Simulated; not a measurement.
# O3VMn, PBE with on-site exact exchange: a self-consistent calculation at fixed positions

Program: an electronic-structure code (development build), plane waves with its own PAW datasets. The cell is a known structure type with other elements put in, at an estimated volume, with no exact symmetry. It was generated, and needn't be a real material.

## Input

Lengths are in Å, energies in eV and positions fractional. Keys for the starting density, mixing and convergence are left out.

```yaml
crystal:
  lattice:
    - [4.981198, 0.0, 0.0]
    - [2.38207796, 4.86888369, 0.0]
    - [-2.4143052, 1.15052391, 4.14371815]
  symmetry: { detect: false, time_reversal: true }
  atoms:
    - { symbol: O, position: [0.3546, 0.2248, 0.9717] }
    - { symbol: V, position: [0.2087, 0.9368, 0.852], spin: 2.0 }
    - { symbol: O, position: [0.0112, 0.7636, 0.5628] }
    - { symbol: O, position: [0.2734, 0.7679, 0.2073] }
    - { symbol: Mn, position: [0.2214, 0.429, 0.3612], spin: 4.5 }
kpoints:
  mp_grid: { grid: [5, 4, 4], shift: [0.5, 0.0, 0.5] }
magnetization:
  spin_polarized: true
scf:
  occupations: { method: fermi_dirac }
  lower_state_search: standard
hamiltonian:
  pseudopotentials: { kind: paw }
  xc: pbe
  hubbard:
    projectors: all-electron-ortho-atomic
    sites:
      - { species: Mn, l: d, exx: { coeff: 0.1 } }
      - { species: V, l: d, exx: { coeff: 0.24 } }
basis:
  ecutwfc: 420
```

## Result

- Free energy: -8504.1545 eV per cell, -1700.8309 eV per atom (its zero depends on the PAW datasets)
- Energy extrapolated to zero smearing: -8504.1535 eV per cell
- Valence electrons: 46
- k-points at the start of the run: 40
- Spin: collinear
- Total spin moment of the cell: about 4.0 μB

Electrons near each atom are the smooth valence density's integral over a sphere (radii in Å: O 0.95, V 1.40, Mn 1.40). The spheres may overlap, only waves up to 11 Å⁻¹ are summed, and the values aren't ionic charges. The spin moments are the program's own, from other spheres that don't overlap.

| Atom | Electrons | Spin moment, μB |
|---|---|---|
| O 1 | 5.49 | 0.06 |
| V 2 | 12.67 | -0.69 |
| O 3 | 5.59 | 0.10 |
| O 4 | 5.60 | 0.12 |
| Mn 5 | 13.60 | 4.15 |

Long-wave Fourier components of the smooth valence density, as the integral over the cell of the density times exp(-iG·r), in electrons:

| h k l | d, Å | Re | Im |
|---|---|---|---|
| 0 1 0 | 4.691 | 0.24 | 4.19 |
| 0 0 1 | 4.144 | -0.02 | -3.45 |
| 1 0 -1 | 4.104 | -2.58 | -5.97 |
| 1 1 0 | 4.103 | 0.26 | 8.42 |
| 1 0 0 | 3.759 | 5.66 | -29.6 |
| 1 1 -1 | 3.638 | -5.33 | -17.0 |
| 0 1 1 | 3.624 | 9.34 | 11.1 |
| 0 1 -1 | 2.761 | 12.8 | -14.6 |
| 1 -1 -1 | 2.731 | -16.1 | -11.4 |
| 1 2 0 | 2.683 | 13.8 | 0.57 |
| 1 1 1 | 2.502 | 10.6 | -6.55 |
| 2 1 -1 | 2.489 | -8.96 | -4.62 |
| 1 0 -2 | 2.466 | -14.0 | 3.60 |
| 1 -1 0 | 2.404 | 0.29 | -4.44 |

This state isn't known to be the ground state.
